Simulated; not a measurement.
# Cu2F4, r2SCAN: a self-consistent calculation at fixed positions

Program: an electronic-structure code (development build), plane waves with its own PAW datasets. The cell matches entry 9009094 of the Crystallography Open Database, at 1.013 times its volume per atom.

## Input

Lengths are in Å, energies in eV and positions fractional. Keys for the starting density, mixing and convergence are left out.

```yaml
crystal:
  lattice:
    - [4.60987317, 0.0, 0.0]
    - [0.0, 4.55965668, 0.0]
    - [-0.38728961, 0.0, 3.3118072]
  atoms:
    - { symbol: Cu, position: [0.0, 0.0, 0.0] }
    - { symbol: Cu, position: [0.5, 0.5, 0.5] }
    - { symbol: F, position: [0.3, 0.3, 0.044] }
    - { symbol: F, position: [0.2, 0.8, 0.456] }
    - { symbol: F, position: [0.7, 0.7, 0.956] }
    - { symbol: F, position: [0.8, 0.2, 0.544] }
kpoints:
  mp_grid: { grid: [4, 4, 5], shift: [0.0, 0.5, 0.5] }
magnetization:
  spin_polarized: false
scf:
  occupations: { method: gaussian, width: 0.0154 }
  lower_state_search: "off"
hamiltonian:
  pseudopotentials: { kind: paw }
  xc: r2scan
basis:
  ecutwfc: 500
```

## Result

- Free energy: -16500.0710 eV per cell, -2750.0118 eV per atom (its zero depends on the PAW datasets)
- Energy extrapolated to zero smearing: -16500.0710 eV per cell
- Valence electrons: 66
- k-points at the start of the run: 22
- Spin: not polarised

Electrons near each atom are the smooth valence density's integral over a sphere (radii in Å: Cu 1.40, F 0.96). The spheres may overlap, only waves up to 11 Å⁻¹ are summed, and the values aren't ionic charges.

| Atom | Electrons |
|---|---|
| Cu 1 | 18.82 |
| Cu 2 | 18.82 |
| F 3 | 6.73 |
| F 4 | 6.73 |
| F 5 | 6.73 |
| F 6 | 6.73 |

Long-wave Fourier components of the smooth valence density, as its integral over the cell times exp(-iG·r), in electrons:

| h k l | d, Å | Re | Im |
|---|---|---|---|
| 1 1 0 | 3.231 | 31.8 | 0.00 |
| 1 -1 0 | 3.231 | 31.8 | 0.00 |
| 1 0 -1 | 2.845 | 27.3 | 0.00 |
| 0 1 1 | 2.680 | 21.3 | 0.00 |
| 0 1 -1 | 2.680 | 21.3 | 0.00 |
| 1 0 1 | 2.547 | 15.7 | 0.00 |
| 1 1 -1 | 2.414 | -18.0 | 0.00 |
| 1 -1 -1 | 2.414 | 18.0 | 0.00 |
| 2 0 0 | 2.289 | 10.4 | 0.00 |
| 0 2 0 | 2.280 | 10.4 | 0.00 |
| 1 1 1 | 2.223 | -14.0 | 0.00 |
| 1 -1 1 | 2.223 | 14.0 | 0.00 |
| 2 1 0 | 2.046 | 9.21 | 0.00 |
| 2 -1 0 | 2.046 | -9.21 | 0.00 |

This state isn't known to be the ground state.
